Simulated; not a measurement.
# CdP2Te4, r2SCAN: a self-consistent calculation at fixed positions

Program: an electronic-structure code (development build), plane waves with its own PAW datasets. The cell is a known structure type with other elements put in, at an estimated volume. It was generated, and needn't be a real material.

## Input

Lengths are in Å, energies in eV and positions fractional. Keys for the starting density, mixing and convergence are left out.

```yaml
crystal:
  lattice:
    - [0.0, 6.114034, 0.0]
    - [6.114034, 0.0, 0.0]
    - [3.057017, 3.057017, -5.925385]
  atoms:
    - { symbol: Cd, position: [0.0, 0.0, 0.0] }
    - { symbol: P, position: [0.75, 0.25, 0.5] }
    - { symbol: P, position: [0.5, 0.5, 0.0] }
    - { symbol: Te, position: [0.395, 0.405, 0.73] }
    - { symbol: Te, position: [0.595, 0.125, 0.27] }
    - { symbol: Te, position: [0.875, 0.865, 0.73] }
    - { symbol: Te, position: [0.135, 0.605, 0.27] }
kpoints:
  mp_grid: { grid: [4, 4, 3], shift: [0.0, 0.0, 0.0] }
magnetization:
  spin_polarized: false
scf:
  occupations: { method: tetrahedron }
  lower_state_search: "off"
hamiltonian:
  pseudopotentials: { kind: paw }
  xc: r2scan
basis:
  ecutwfc: 500
```

## Result

- Free energy: -37763.9473 eV per cell, -5394.8496 eV per atom (its zero depends on the PAW datasets)
- Valence electrons: 94
- k-points at the start of the run: 26
- Spin: not polarised

Electrons near each atom are the smooth valence density's integral over a sphere (radii in Å: Cd 1.40, P 1.39, Te 1.40). The spheres may overlap, only waves up to 11 Å⁻¹ are summed, and the values aren't ionic charges.

| Atom | Electrons |
|---|---|
| Cd 1 | 18.75 |
| P 2 | 4.37 |
| P 3 | 4.39 |
| Te 4 | 14.12 |
| Te 5 | 14.12 |
| Te 6 | 14.12 |
| Te 7 | 14.12 |

Long-wave Fourier components of the smooth valence density, as its integral over the cell times exp(-iG·r), in electrons:

| h k l | d, Å | Re | Im |
|---|---|---|---|
| 0 0 1 | 5.925 | 10.9 | 0.00 |
| 0 1 0 | 5.434 | 10.5 | -2.27 |
| 0 1 1 | 5.434 | 10.5 | 2.26 |
| 1 0 0 | 5.434 | 10.5 | 2.26 |
| 1 0 1 | 5.434 | 10.5 | -2.26 |
| 1 1 1 | 4.323 | 16.5 | 0.00 |
| 1 -1 0 | 4.323 | 16.5 | 0.00 |
| 1 1 0 | 3.493 | 19.2 | 41.5 |
| 1 1 2 | 3.493 | 19.2 | -41.5 |
| 1 -1 1 | 3.493 | 19.2 | 41.5 |
| 1 -1 -1 | 3.493 | 19.2 | -41.5 |
| 0 1 2 | 3.318 | 15.5 | -2.65 |
| 0 1 -1 | 3.318 | 15.5 | 2.65 |
| 1 0 2 | 3.318 | 15.5 | 2.65 |

This state isn't known to be the ground state.
